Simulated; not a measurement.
# Ag8Sr8, r2SCAN: a self-consistent calculation at fixed positions

Program: an electronic-structure code (development build), plane waves with its own PAW datasets. The cell matches entry 2105352 of the Crystallography Open Database, at 0.980 times its volume per atom.

## Input

Lengths are in Å, energies in eV and positions fractional. Keys for the starting density, mixing and convergence are left out.

```yaml
crystal:
  lattice:
    - [16.44795953, 0.0, 0.0]
    - [0.0, 4.75618011, 0.0]
    - [0.0, 0.0, 6.34256683]
  atoms:
    - { symbol: Ag, position: [0.1078, 0.25, 0.257] }
    - { symbol: Ag, position: [0.3922, 0.75, 0.757] }
    - { symbol: Ag, position: [0.6078, 0.25, 0.243] }
    - { symbol: Ag, position: [0.8922, 0.75, 0.743] }
    - { symbol: Sr, position: [0.2851, 0.25, 0.5127] }
    - { symbol: Sr, position: [0.2149, 0.75, 0.0127] }
    - { symbol: Sr, position: [0.7851, 0.25, 0.9873] }
    - { symbol: Sr, position: [0.7149, 0.75, 0.4873] }
    - { symbol: Sr, position: [0.0349, 0.25, 0.7467] }
    - { symbol: Sr, position: [0.4651, 0.75, 0.2467] }
    - { symbol: Sr, position: [0.5349, 0.25, 0.7533] }
    - { symbol: Sr, position: [0.9651, 0.75, 0.2533] }
    - { symbol: Ag, position: [0.3574, 0.25, 0.0027] }
    - { symbol: Ag, position: [0.1426, 0.75, 0.5027] }
    - { symbol: Ag, position: [0.8574, 0.25, 0.4973] }
    - { symbol: Ag, position: [0.6426, 0.75, 0.9973] }
kpoints:
  mp_grid: { grid: [2, 4, 3], shift: [0.0, 0.0, 0.5] }
magnetization:
  spin_polarized: false
scf:
  occupations: { method: fermi_dirac }
  lower_state_search: "off"
hamiltonian:
  pseudopotentials: { kind: paw }
  xc: r2scan
basis:
  ecutwfc: 500
```

## Result

- Free energy: -89277.3050 eV per cell, -5579.8316 eV per atom (its zero depends on the PAW datasets)
- Energy extrapolated to zero smearing: -89277.1679 eV per cell
- Valence electrons: 232
- k-points at the start of the run: 12
- Spin: not polarised

Electrons near each atom are the smooth valence density's integral over a sphere (radii in Å: Ag 1.40, Sr 1.40). The spheres may overlap, only waves up to 11 Å⁻¹ are summed, and the values aren't ionic charges.

| Atom | Electrons |
|---|---|
| Ag 1 | 18.09 |
| Ag 2 | 18.09 |
| Ag 3 | 18.09 |
| Ag 4 | 18.09 |
| Sr 5 | 7.99 |
| Sr 6 | 7.99 |
| Sr 7 | 7.99 |
| Sr 8 | 7.99 |
| Sr 9 | 7.99 |
| Sr 10 | 7.99 |
| Sr 11 | 7.99 |
| Sr 12 | 7.99 |
| Ag 13 | 18.09 |
| Ag 14 | 18.09 |
| Ag 15 | 18.09 |
| Ag 16 | 18.09 |

Long-wave Fourier components of the smooth valence density, as its integral over the cell times exp(-iG·r), in electrons:

| h k l | d, Å | Re | Im |
|---|---|---|---|
| 2 0 0 | 8.224 | -0.31 | 0.00 |
| 1 0 1 | 5.918 | -38.7 | 0.00 |
| 1 0 -1 | 5.918 | -38.7 | 0.00 |
| 2 0 1 | 5.022 | -51.5 | 0.00 |
| 2 0 -1 | 5.022 | 51.5 | 0.00 |
| 3 0 1 | 4.148 | 40.2 | 0.00 |
| 3 0 -1 | 4.148 | 40.2 | 0.00 |
| 4 0 0 | 4.112 | -78.3 | 0.00 |
| 0 1 1 | 3.805 | -34.4 | 0.00 |
| 0 1 -1 | 3.805 | 34.4 | 0.00 |
| 1 1 1 | 3.707 | -21.3 | 0.00 |
| 1 1 -1 | 3.707 | -21.3 | 0.00 |
| 1 -1 1 | 3.707 | 21.3 | 0.00 |
| 1 -1 -1 | 3.707 | 21.3 | 0.00 |

This state isn't known to be the ground state.
